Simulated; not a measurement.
# Mn2Cr4O8, PBE +U: a self-consistent calculation at fixed positions

Program: an electronic-structure code (development build), plane waves with its own PAW datasets. The cell matches entry 9012051 of the Crystallography Open Database, at 1.026 times its volume per atom.

## Input

Lengths are in Å, energies in eV and positions fractional. Keys for the starting density, mixing and convergence are left out.

```yaml
crystal:
  lattice:
    - [0.0, 4.2553522, 4.2553522]
    - [4.2553522, 0.0, 4.2553522]
    - [4.2553522, 4.2553522, 0.0]
  atoms:
    - { symbol: Mn, position: [0.0, 0.0, 0.0] }
    - { symbol: Mn, position: [0.25, 0.25, 0.25] }
    - { symbol: Cr, position: [0.625, 0.625, 0.625] }
    - { symbol: Cr, position: [0.125, 0.625, 0.625] }
    - { symbol: Cr, position: [0.625, 0.625, 0.125] }
    - { symbol: Cr, position: [0.625, 0.125, 0.625] }
    - { symbol: O, position: [0.389, 0.389, 0.389] }
    - { symbol: O, position: [0.417, 0.861, 0.861] }
    - { symbol: O, position: [0.389, 0.389, 0.833] }
    - { symbol: O, position: [0.861, 0.417, 0.861] }
    - { symbol: O, position: [0.833, 0.389, 0.389] }
    - { symbol: O, position: [0.861, 0.861, 0.861] }
    - { symbol: O, position: [0.389, 0.833, 0.389] }
    - { symbol: O, position: [0.861, 0.861, 0.417] }
kpoints:
  mp_grid: { grid: [4, 4, 4], shift: [0.0, 0.0, 0.0] }
magnetization:
  spin_polarized: true
scf:
  occupations: { method: fermi_dirac }
hamiltonian:
  pseudopotentials: { kind: paw }
  xc: pbe
  hubbard:
    projectors: all-electron-ortho-atomic
    sites:
      - { species: Cr, l: d, u_eff: 5.29 }
      - { species: Mn, l: d, u_eff: 2.6 }
basis:
  ecutwfc: 420
```

## Result

- Free energy: -25841.6923 eV per cell, -1845.8352 eV per atom (its zero depends on the PAW datasets)
- Energy extrapolated to zero smearing: -25841.6923 eV per cell
- Valence electrons: 134
- k-points at the start of the run: 36 (the crystal's symmetry wasn't imposed)
- Spin: collinear
- Total spin moment of the cell: about 12.0 μB

Electrons near each atom are the smooth valence density's integral over a sphere (radii in Å: Mn 1.40, Cr 1.40, O 0.95). The spheres may overlap, only waves up to 11 Å⁻¹ are summed, and the values aren't ionic charges. The spin moments are the program's own, from other spheres that don't overlap.

| Atom | Electrons | Spin moment, μB |
|---|---|---|
| Mn 1 | 14.30 | 4.00 |
| Mn 2 | 14.32 | -3.99 |
| Cr 3 | 13.88 | 2.55 |
| Cr 4 | 13.88 | 2.55 |
| Cr 5 | 13.88 | 2.55 |
| Cr 6 | 13.88 | 2.55 |
| O 7 | 5.77 | -0.07 |
| O 8 | 5.77 | -0.04 |
| O 9 | 5.77 | -0.07 |
| O 10 | 5.77 | -0.04 |
| O 11 | 5.77 | -0.07 |
| O 12 | 5.77 | -0.04 |
| O 13 | 5.77 | -0.07 |
| O 14 | 5.77 | -0.04 |

Long-wave Fourier components of the smooth valence density, as its integral over the cell times exp(-iG·r), in electrons:

| h k l | d, Å | Re | Im |
|---|---|---|---|
| 0 0 1 | 4.914 | -7.84 | 7.81 |
| 0 1 0 | 4.914 | -7.84 | 7.81 |
| 1 0 0 | 4.914 | -7.84 | 7.81 |
| 1 1 1 | 4.914 | -7.84 | -7.81 |
| 0 1 -1 | 3.009 | 21.8 | 0.00 |
| 1 0 -1 | 3.009 | 21.8 | 0.00 |
| 1 1 2 | 3.009 | 21.8 | 0.00 |
| 1 2 1 | 3.009 | 21.8 | 0.00 |
| 1 -1 0 | 3.009 | 21.8 | 0.00 |
| 2 1 1 | 3.009 | 21.8 | 0.00 |
| 0 1 2 | 2.566 | 20.1 | 20.1 |
| 0 2 1 | 2.566 | 20.1 | 20.1 |
| 1 0 2 | 2.566 | 20.1 | 20.1 |
| 1 1 -1 | 2.566 | 20.1 | -20.1 |

This state isn't known to be the ground state.
